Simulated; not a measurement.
# Se2O4Yb4, PBE: a self-consistent calculation at fixed positions

Program: an electronic-structure code (development build), plane waves with its own PAW datasets. The cell is a slab in vacuum. It was generated, and needn't be a real material.

## Input

Lengths are in Å, energies in eV and positions fractional. Keys for the starting density, mixing and convergence are left out.

```yaml
crystal:
  lattice:
    - [3.768496, 0.0, 0.0]
    - [-0.002202, 6.711347, 0.0]
    - [0.0, 0.0, 14.46646]
  atoms:
    - { symbol: Se, position: [0.41679, 0.987586, 0.181803] }
    - { symbol: Se, position: [0.898833, 0.000788, 0.414552] }
    - { symbol: O, position: [0.417813, 0.614906, 0.035177] }
    - { symbol: O, position: [0.919681, 0.624062, 0.26468] }
    - { symbol: O, position: [0.919361, 0.378768, 0.110425] }
    - { symbol: O, position: [0.429064, 0.37385, 0.342777] }
    - { symbol: Yb, position: [0.409947, 0.283462, 0.039512] }
    - { symbol: Yb, position: [0.9215, 0.286736, 0.267932] }
    - { symbol: Yb, position: [0.921937, 0.709267, 0.112476] }
    - { symbol: Yb, position: [0.41091, 0.706656, 0.339582] }
kpoints:
  mp_grid: { grid: [5, 3, 1], shift: [0.0, 0.0, 0.0] }
magnetization:
  spin_polarized: false
scf:
  occupations: { method: fermi_dirac }
  lower_state_search: "off"
hamiltonian:
  pseudopotentials: { kind: paw }
  xc: pbe
basis:
  ecutwfc: 420
```

## Result

- Free energy: -68399.6497 eV per cell, -6839.9650 eV per atom (its zero depends on the PAW datasets)
- Energy extrapolated to zero smearing: -68399.2290 eV per cell
- Valence electrons: 152
- k-points at the start of the run: 8
- Spin: not polarised

Electrons near each atom are the smooth valence density's integral over a sphere (radii in Å: Se 1.40, O 0.95, Yb 1.40). The spheres may overlap, only waves up to 11 Å⁻¹ are summed, and the values aren't ionic charges.

| Atom | Electrons |
|---|---|
| Se 1 | 15.17 |
| Se 2 | 14.86 |
| O 3 | 5.62 |
| O 4 | 5.70 |
| O 5 | 5.69 |
| O 6 | 5.61 |
| Yb 7 | 22.14 |
| Yb 8 | 22.09 |
| Yb 9 | 22.13 |
| Yb 10 | 22.08 |

Long-wave Fourier components of the smooth valence density, as the integral over the cell of the density times exp(-iG·r), in electrons:

| h k l | d, Å | Re | Im |
|---|---|---|---|
| 0 0 1 | 14.466 | 24.9 | -103 |
| 0 0 2 | 7.233 | -12.5 | -7.65 |
| 0 1 0 | 6.711 | -8.18 | 0.55 |
| 0 1 1 | 6.088 | -11.5 | -5.08 |
| 0 1 -1 | 6.088 | -21.0 | -14.5 |
| 0 1 2 | 4.920 | -1.17 | 0.28 |
| 0 1 -2 | 4.920 | 2.53 | -8.04 |
| 0 0 3 | 4.822 | 26.9 | -28.0 |
| 0 1 3 | 3.916 | -7.95 | -13.2 |
| 0 1 -3 | 3.916 | -40.9 | -6.98 |
| 1 0 0 | 3.768 | 0.33 | -0.91 |
| 1 0 1 | 3.647 | -4.69 | -14.5 |
| 1 0 -1 | 3.647 | -11.4 | 0.19 |
| 0 0 4 | 3.617 | -11.1 | -31.9 |

This state isn't known to be the ground state.
